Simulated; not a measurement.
# Cu11Sb3, r2SCAN: a self-consistent calculation at fixed positions

Program: an electronic-structure code (development build), plane waves with its own PAW datasets. The cell matches entry 1524607 of the Crystallography Open Database, at 0.985 times its volume per atom.

## Input

Lengths are in Å, energies in eV and positions fractional. Keys for the starting density, mixing and convergence are left out.

```yaml
crystal:
  lattice:
    - [-4.302751, 0.0, 0.0]
    - [0.0, 0.0, 4.700786]
    - [0.0, 9.493119, 2.350393]
  atoms:
    - { symbol: Cu, position: [0.5, 0.253, 0.15] }
    - { symbol: Cu, position: [0.5, 0.403, 0.85] }
    - { symbol: Cu, position: [0.0, 0.167, 0.0] }
    - { symbol: Cu, position: [0.5, 0.12, 0.436] }
    - { symbol: Cu, position: [0.5, 0.556, 0.564] }
    - { symbol: Sb, position: [0.0, 0.989, 0.316] }
    - { symbol: Sb, position: [0.0, 0.305, 0.684] }
    - { symbol: Cu, position: [0.0, 0.596, 0.142] }
    - { symbol: Cu, position: [0.0, 0.738, 0.858] }
    - { symbol: Cu, position: [0.0, 0.453, 0.428] }
    - { symbol: Cu, position: [0.0, 0.881, 0.572] }
    - { symbol: Sb, position: [0.5, 0.833, 0.0] }
    - { symbol: Cu, position: [0.5, 0.69, 0.286] }
    - { symbol: Cu, position: [0.5, 0.976, 0.714] }
kpoints:
  mp_grid: { grid: [4, 4, 2], shift: [0.0, 0.0, 0.0] }
magnetization:
  spin_polarized: false
scf:
  occupations: { method: methfessel_paxton, width: 0.0334 }
  lower_state_search: "off"
hamiltonian:
  pseudopotentials: { kind: paw }
  xc: r2scan
basis:
  ecutwfc: 500
```

## Result

- Free energy: -92438.8283 eV per cell, -6602.7735 eV per atom (its zero depends on the PAW datasets)
- Energy extrapolated to zero smearing: -92438.8280 eV per cell
- Valence electrons: 254
- k-points at the start of the run: 18
- Spin: not polarised

Electrons near each atom are the smooth valence density's integral over a sphere (radii in Å: Cu 1.40, Sb 1.40). The spheres may overlap, only waves up to 11 Å⁻¹ are summed, and the values aren't ionic charges.

| Atom | Electrons |
|---|---|
| Cu 1 | 18.63 |
| Cu 2 | 18.63 |
| Cu 3 | 18.64 |
| Cu 4 | 18.78 |
| Cu 5 | 18.78 |
| Sb 6 | 13.41 |
| Sb 7 | 13.41 |
| Cu 8 | 18.71 |
| Cu 9 | 18.71 |
| Cu 10 | 18.98 |
| Cu 11 | 18.98 |
| Sb 12 | 13.41 |
| Cu 13 | 18.78 |
| Cu 14 | 18.78 |

Long-wave Fourier components of the smooth valence density, as its integral over the cell times exp(-iG·r), in electrons:

| h k l | d, Å | Re | Im |
|---|---|---|---|
| 0 0 1 | 9.493 | -9.40 | 0.00 |
| 0 0 2 | 4.747 | 9.14 | 0.00 |
| 0 1 0 | 4.563 | -4.30 | 4.20 |
| 0 1 1 | 4.563 | -4.29 | 4.21 |
| 1 0 0 | 4.303 | -5.35 | 0.00 |
| 1 0 1 | 3.919 | 6.06 | 0.00 |
| 1 0 -1 | 3.919 | 6.06 | 0.00 |
| 0 1 2 | 3.774 | -0.14 | -13.3 |
| 0 1 -1 | 3.774 | -0.13 | -13.3 |
| 1 0 2 | 3.188 | 20.7 | 0.00 |
| 1 0 -2 | 3.188 | 20.7 | 0.00 |
| 0 0 3 | 3.164 | -11.6 | 0.00 |
| 1 1 0 | 3.131 | -1.43 | 12.5 |
| 1 1 1 | 3.131 | -1.44 | 12.5 |

This state isn't known to be the ground state.
